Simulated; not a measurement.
# O8Re2Bi2, PBE: a self-consistent calculation at fixed positions

Program: an electronic-structure code (development build), plane waves with its own PAW datasets. The cell is strained, with displaced atoms. It was generated, and needn't be a real material.

## Input

Lengths are in Å, energies in eV and positions fractional. Keys for the starting density, mixing and convergence are left out.

```yaml
crystal:
  lattice:
    - [3.89784, 0.008018, 0.003082]
    - [1.933346, -7.523275, 0.027421]
    - [-0.004443, 0.019206, -5.632146]
  atoms:
    - { symbol: O, position: [0.190138, 0.618705, 0.5167] }
    - { symbol: O, position: [0.798302, 0.380963, 0.000562] }
    - { symbol: O, position: [0.799564, 0.367539, 0.472776] }
    - { symbol: O, position: [0.207976, 0.62817, 0.986777] }
    - { symbol: Re, position: [0.116506, 0.8274, 0.752558] }
    - { symbol: Re, position: [0.916682, 0.179044, 0.243202] }
    - { symbol: Bi, position: [0.309677, 0.357267, 0.760056] }
    - { symbol: Bi, position: [0.68101, 0.608334, 0.26194] }
    - { symbol: O, position: [0.597058, 0.815494, 0.763571] }
    - { symbol: O, position: [0.36447, 0.189385, 0.268765] }
    - { symbol: O, position: [0.020755, 0.016406, 0.014449] }
    - { symbol: O, position: [0.995002, 0.002905, 0.489417] }
kpoints:
  mp_grid: { grid: [5, 3, 3], shift: [0.0, 0.5, 0.0] }
magnetization:
  spin_polarized: true
scf:
  occupations: { method: gaussian, width: 0.0586 }
hamiltonian:
  pseudopotentials: { kind: paw }
  xc: pbe
basis:
  ecutwfc: 420
```

## Result

- Free energy: -51065.0463 eV per cell, -4255.4205 eV per atom (its zero depends on the PAW datasets)
- Energy extrapolated to zero smearing: -51065.0421 eV per cell
- Valence electrons: 108
- k-points at the start of the run: 23
- Spin: collinear
- Total spin moment of the cell: about 0.4 μB

Electrons near each atom are the smooth valence density's integral over a sphere (radii in Å: O 0.95, Re 1.40, Bi 1.40). The spheres may overlap, only waves up to 11 Å⁻¹ are summed, and the values aren't ionic charges. The spin moments are the program's own, from other spheres that don't overlap.

| Atom | Electrons | Spin moment, μB |
|---|---|---|
| O 1 | 5.66 | 0.00 |
| O 2 | 5.72 | 0.00 |
| O 3 | 5.78 | 0.00 |
| O 4 | 5.67 | 0.01 |
| Re 5 | 14.13 | 0.15 |
| Re 6 | 14.96 | -0.01 |
| Bi 7 | 12.54 | 0.01 |
| Bi 8 | 12.67 | 0.00 |
| O 9 | 5.74 | 0.01 |
| O 10 | 5.81 | 0.00 |
| O 11 | 5.79 | 0.01 |
| O 12 | 5.70 | 0.02 |

Long-wave Fourier components of the smooth valence density, as its integral over the cell times exp(-iG·r), in electrons:

| h k l | d, Å | Re | Im |
|---|---|---|---|
| 0 1 0 | 7.527 | -6.81 | -3.04 |
| 0 0 1 | 5.632 | 0.44 | -0.73 |
| 0 1 -1 | 4.524 | 15.9 | -1.51 |
| 0 1 1 | 4.495 | -15.4 | 1.03 |
| 1 0 0 | 3.777 | 17.0 | -3.24 |
| 1 1 0 | 3.770 | 20.1 | -5.09 |
| 0 2 0 | 3.764 | -8.81 | -0.63 |
| 0 2 -1 | 3.139 | 34.1 | 4.20 |
| 1 1 -1 | 3.137 | 21.1 | 0.23 |
| 1 0 1 | 3.137 | 20.3 | -3.18 |
| 1 0 -1 | 3.137 | -20.3 | 0.91 |
| 1 1 1 | 3.128 | -19.4 | -2.57 |
| 0 2 1 | 3.119 | -34.5 | -2.48 |
| 1 -1 0 | 3.084 | 8.06 | -0.46 |

This state isn't known to be the ground state.
